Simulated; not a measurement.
# ErGe, r2SCAN: a self-consistent calculation at fixed positions

Program: an electronic-structure code (development build), plane waves with its own PAW datasets. The cell is a known structure type with other elements put in, at an estimated volume. It was generated, and needn't be a real material.

## Input

Lengths are in Å, energies in eV and positions fractional. Keys for the starting density, mixing and convergence are left out.

```yaml
crystal:
  lattice:
    - [0.0, 2.833217, 2.833217]
    - [2.833217, 0.0, 2.833217]
    - [2.833217, 2.833217, 0.0]
  atoms:
    - { symbol: Er, position: [0.0, 0.0, 0.0] }
    - { symbol: Ge, position: [0.5, 0.5, 0.5] }
kpoints:
  mp_grid: { grid: [6, 6, 6], shift: [0.0, 0.0, 0.0] }
magnetization:
  spin_polarized: false
scf:
  occupations: { method: gaussian, width: 0.0152 }
  lower_state_search: standard
hamiltonian:
  pseudopotentials: { kind: paw }
  xc: r2scan
basis:
  ecutwfc: 500
```

## Result

- Free energy: -16400.2725 eV per cell, -8200.1363 eV per atom (its zero depends on the PAW datasets)
- Energy extrapolated to zero smearing: -16400.2696 eV per cell
- Valence electrons: 36
- k-points at the start of the run: 112 (the crystal's symmetry wasn't imposed)
- Spin: not polarised

Electrons near each atom are the smooth valence density's integral over a sphere (radii in Å: Er 1.40, Ge 1.40). The spheres may overlap, only waves up to 11 Å⁻¹ are summed, and the values aren't ionic charges.

| Atom | Electrons |
|---|---|
| Er 1 | 20.03 |
| Ge 2 | 13.00 |

Long-wave Fourier components of the smooth valence density, as the integral over the cell of the density times exp(-iG·r), in electrons:

| h k l | d, Å | Re | Im |
|---|---|---|---|
| 0 0 1 | 3.272 | 5.09 | 0.00 |
| 0 1 0 | 3.272 | 5.09 | 0.00 |
| 1 0 0 | 3.272 | 5.09 | 0.00 |
| 1 1 1 | 3.272 | 5.09 | 0.00 |
| 0 1 1 | 2.833 | 23.3 | 0.00 |
| 1 0 1 | 2.833 | 23.3 | 0.00 |
| 1 1 0 | 2.833 | 23.3 | 0.00 |
| 0 1 -1 | 2.003 | 17.5 | 0.00 |
| 1 0 -1 | 2.003 | 17.5 | 0.00 |
| 1 1 2 | 2.003 | 17.5 | 0.00 |
| 1 2 1 | 2.003 | 17.5 | 0.00 |
| 1 -1 0 | 2.003 | 17.5 | 0.00 |
| 2 1 1 | 2.003 | 17.5 | 0.00 |
| 0 1 2 | 1.708 | 2.01 | 0.00 |

This state isn't known to be the ground state. Spin polarisation was switched off, and a magnetic state may lie much lower.
